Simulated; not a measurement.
# Cr4Li4S8, r2SCAN: a self-consistent calculation at fixed positions

Program: an electronic-structure code (development build), plane waves with its own PAW datasets. The cell is a known structure type with other elements put in, at an estimated volume. It was generated, and needn't be a real material.

## Input

Lengths are in Å, energies in eV and positions fractional. Keys for the starting density, mixing and convergence are left out.

```yaml
crystal:
  lattice:
    - [3.65400869, 5.36527789, 0.0]
    - [-3.10514127, 5.36527789, 0.0]
    - [0.09846995, 0.22825581, 6.0619282]
  atoms:
    - { symbol: Cr, position: [0.506, 0.2282, 0.5138] }
    - { symbol: Cr, position: [0.494, 0.7718, 0.4862] }
    - { symbol: Li, position: [0.03, 0.7181, 0.013] }
    - { symbol: Li, position: [0.97, 0.2819, 0.987] }
    - { symbol: Cr, position: [0.9187, 0.8064, 0.4977] }
    - { symbol: Cr, position: [0.0813, 0.1936, 0.5023] }
    - { symbol: S, position: [0.1033, 0.4336, 0.7569] }
    - { symbol: S, position: [0.8967, 0.5664, 0.2431] }
    - { symbol: S, position: [0.6638, 0.899, 0.7863] }
    - { symbol: S, position: [0.3362, 0.101, 0.2137] }
    - { symbol: S, position: [0.1349, 0.8809, 0.771] }
    - { symbol: S, position: [0.8651, 0.1191, 0.229] }
    - { symbol: S, position: [0.6979, 0.3757, 0.7441] }
    - { symbol: S, position: [0.3021, 0.6243, 0.2559] }
    - { symbol: Li, position: [0.537, 0.1986, 0.009] }
    - { symbol: Li, position: [0.463, 0.8014, 0.991] }
kpoints:
  mp_grid: { grid: [3, 3, 3], shift: [0.0, 0.5, 0.0] }
magnetization:
  spin_polarized: false
scf:
  occupations: { method: fermi_dirac, width: 0.1452 }
  lower_state_search: "off"
hamiltonian:
  pseudopotentials: { kind: paw }
  xc: r2scan
basis:
  ecutwfc: 500
```

## Result

- Free energy: -21604.8993 eV per cell, -1350.3062 eV per atom (its zero depends on the PAW datasets)
- Energy extrapolated to zero smearing: -21604.6544 eV per cell
- Valence electrons: 116
- k-points at the start of the run: 14
- Spin: not polarised

Electrons near each atom are the smooth valence density's integral over a sphere (radii in Å: Cr 1.40, Li 1.40, S 1.32). The spheres may overlap, only waves up to 11 Å⁻¹ are summed, and the values aren't ionic charges.

| Atom | Electrons |
|---|---|
| Cr 1 | 13.21 |
| Cr 2 | 13.21 |
| Li 3 | 4.12 |
| Li 4 | 4.12 |
| Cr 5 | 13.63 |
| Cr 6 | 13.63 |
| S 7 | 5.52 |
| S 8 | 5.52 |
| S 9 | 5.59 |
| S 10 | 5.59 |
| S 11 | 5.48 |
| S 12 | 5.48 |
| S 13 | 5.42 |
| S 14 | 5.42 |
| Li 15 | 3.60 |
| Li 16 | 3.60 |

Long-wave Fourier components of the smooth valence density, as the integral over the cell of the density times exp(-iG·r), in electrons:

| h k l | d, Å | Re | Im |
|---|---|---|---|
| 0 0 1 | 6.062 | -35.9 | 0.00 |
| 1 0 0 | 5.847 | 2.92 | 0.00 |
| 0 1 0 | 5.586 | 11.6 | 0.00 |
| 1 1 0 | 5.362 | -6.71 | 0.00 |
| 1 0 1 | 4.279 | -0.41 | 0.00 |
| 1 0 -1 | 4.141 | 6.24 | 0.00 |
| 0 1 1 | 4.124 | -6.89 | 0.00 |
| 1 1 1 | 4.093 | 2.63 | 0.00 |
| 0 1 -1 | 4.092 | -9.43 | 0.00 |
| 1 1 -1 | 3.943 | 5.36 | 0.00 |
| 1 -1 0 | 3.375 | 2.67 | 0.00 |
| 2 1 0 | 3.227 | -9.41 | 0.00 |
| 1 2 0 | 3.095 | -1.29 | 0.00 |
| 0 0 2 | 3.031 | 23.9 | 0.00 |

This state isn't known to be the ground state. Spin polarisation was switched off, and a magnetic state may lie much lower.
